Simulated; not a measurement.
# Ba2Sb2Na2, a composed functional: a self-consistent calculation at fixed positions

Program: an electronic-structure code (development build), plane waves with its own PAW datasets. The cell is a known structure type with other elements put in, then strained and with its atoms displaced. It was generated, and needn't be a real material.

## Input

Lengths are in Å, energies in eV and positions fractional. Keys for the starting density, mixing and convergence are left out.

```yaml
crystal:
  lattice:
    - [5.202107, -0.045996, -0.038897]
    - [-2.640888, 4.339278, 0.03688]
    - [-0.07158, 0.037041, 9.246507]
  atoms:
    - { symbol: Ba, position: [0.996398, 0.013718, 0.008336] }
    - { symbol: Ba, position: [0.001321, 0.998984, 0.499642] }
    - { symbol: Sb, position: [0.679459, 0.342348, 0.250157] }
    - { symbol: Sb, position: [0.327708, 0.645189, 0.757725] }
    - { symbol: Na, position: [0.327147, 0.671542, 0.246399] }
    - { symbol: Na, position: [0.660938, 0.343743, 0.750659] }
kpoints:
  mp_grid: { grid: [4, 4, 2], shift: [0.5, 0.5, 0.5] }
magnetization:
  spin_polarized: false
scf:
  occupations: { method: fermi_dirac }
  lower_state_search: "off"
hamiltonian:
  pseudopotentials: { kind: paw }
  xc: { exchange: r2scan, correlation: pbe }
basis:
  ecutwfc: 500
```

## Result

- Free energy: -27908.7365 eV per cell, -4651.4561 eV per atom (its zero depends on the PAW datasets)
- Energy extrapolated to zero smearing: -27908.7364 eV per cell
- Valence electrons: 68
- k-points at the start of the run: 16
- Spin: not polarised

Electrons near each atom are the smooth valence density's integral over a sphere (radii in Å: Ba 1.40, Sb 1.40, Na 1.40). The spheres may overlap, only waves up to 11 Å⁻¹ are summed, and the values aren't ionic charges.

| Atom | Electrons |
|---|---|
| Ba 1 | 7.33 |
| Ba 2 | 7.32 |
| Sb 3 | 13.21 |
| Sb 4 | 13.19 |
| Na 5 | 8.38 |
| Na 6 | 8.37 |

Long-wave Fourier components of the smooth valence density, as the integral over the cell of the density times exp(-iG·r), in electrons:

| h k l | d, Å | Re | Im |
|---|---|---|---|
| 0 0 1 | 9.245 | 0.90 | -0.47 |
| 0 0 2 | 4.623 | -27.3 | 0.31 |
| 1 -1 0 | 4.491 | -6.76 | 0.60 |
| 1 0 0 | 4.420 | -6.59 | 0.04 |
| 0 1 0 | 4.316 | -9.94 | -0.61 |
| 1 -1 -1 | 4.067 | 6.52 | -0.79 |
| 1 -1 1 | 4.012 | -7.09 | 3.27 |
| 1 0 -1 | 4.001 | -7.40 | 0.76 |
| 1 0 1 | 3.974 | 6.65 | -1.63 |
| 0 1 1 | 3.922 | -5.71 | -1.48 |
| 0 1 -1 | 3.899 | 4.79 | 1.64 |
| 1 -1 -2 | 3.249 | 23.7 | 1.06 |
| 1 0 -2 | 3.209 | 22.4 | 0.77 |
| 1 -1 2 | 3.194 | 22.4 | -0.17 |

This state isn't known to be the ground state.
